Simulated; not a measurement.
# Ge6N8, PBE: a self-consistent calculation at fixed positions

Program: an electronic-structure code (development build), plane waves with its own PAW datasets. The cell matches entry 1534044 of the Crystallography Open Database, at 1.011 times its volume per atom.

## Input

Lengths are in Å, energies in eV and positions fractional. Keys for the starting density, mixing and convergence are left out.

```yaml
crystal:
  lattice:
    - [0.0, 4.169196, 4.169196]
    - [4.169196, 0.0, 4.169196]
    - [4.169196, 4.169196, 0.0]
  atoms:
    - { symbol: Ge, position: [0.625, 0.625, 0.625] }
    - { symbol: Ge, position: [0.125, 0.625, 0.625] }
    - { symbol: Ge, position: [0.625, 0.625, 0.125] }
    - { symbol: Ge, position: [0.625, 0.125, 0.625] }
    - { symbol: Ge, position: [0.0, 0.0, 0.0] }
    - { symbol: Ge, position: [0.25, 0.25, 0.25] }
    - { symbol: "N", position: [0.3832, 0.3832, 0.3832] }
    - { symbol: "N", position: [0.3996, 0.8668, 0.8668] }
    - { symbol: "N", position: [0.3832, 0.3832, 0.8504] }
    - { symbol: "N", position: [0.8668, 0.3996, 0.8668] }
    - { symbol: "N", position: [0.8504, 0.3832, 0.3832] }
    - { symbol: "N", position: [0.8668, 0.8668, 0.8668] }
    - { symbol: "N", position: [0.3832, 0.8504, 0.3832] }
    - { symbol: "N", position: [0.8668, 0.8668, 0.3996] }
kpoints:
  mp_grid: { grid: [4, 4, 4], shift: [0.0, 0.0, 0.0] }
magnetization:
  spin_polarized: false
scf:
  occupations: { method: fermi_dirac }
  lower_state_search: "off"
hamiltonian:
  pseudopotentials: { kind: paw }
  xc: pbe
basis:
  ecutwfc: 420
```

## Result

- Free energy: -28840.5812 eV per cell, -2060.0415 eV per atom (its zero depends on the PAW datasets)
- Energy extrapolated to zero smearing: -28840.5811 eV per cell
- Valence electrons: 124
- k-points at the start of the run: 8
- Spin: not polarised

Electrons near each atom are the smooth valence density's integral over a sphere (radii in Å: Ge 1.40, N 1.02). The spheres may overlap, only waves up to 11 Å⁻¹ are summed, and the values aren't ionic charges.

| Atom | Electrons |
|---|---|
| Ge 1 | 13.84 |
| Ge 2 | 13.84 |
| Ge 3 | 13.84 |
| Ge 4 | 13.84 |
| Ge 5 | 13.60 |
| Ge 6 | 13.60 |
| N 7 | 5.02 |
| N 8 | 5.02 |
| N 9 | 5.02 |
| N 10 | 5.02 |
| N 11 | 5.02 |
| N 12 | 5.02 |
| N 13 | 5.02 |
| N 14 | 5.02 |

Long-wave Fourier components of the smooth valence density, as its integral over the cell times exp(-iG·r), in electrons:

| h k l | d, Å | Re | Im |
|---|---|---|---|
| 0 0 1 | 4.814 | -6.81 | 6.81 |
| 0 1 0 | 4.814 | -6.81 | 6.81 |
| 1 0 0 | 4.814 | -6.81 | 6.81 |
| 1 1 1 | 4.814 | -6.81 | -6.81 |
| 0 1 -1 | 2.948 | 19.0 | 0.00 |
| 1 0 -1 | 2.948 | 19.0 | 0.00 |
| 1 1 2 | 2.948 | 19.0 | 0.00 |
| 1 2 1 | 2.948 | 19.0 | 0.00 |
| 1 -1 0 | 2.948 | 19.0 | 0.00 |
| 2 1 1 | 2.948 | 19.0 | 0.00 |
| 0 1 2 | 2.514 | 20.4 | 20.4 |
| 0 2 1 | 2.514 | 20.4 | 20.4 |
| 1 0 2 | 2.514 | 20.4 | 20.4 |
| 1 1 -1 | 2.514 | 20.4 | -20.4 |

This state isn't known to be the ground state.
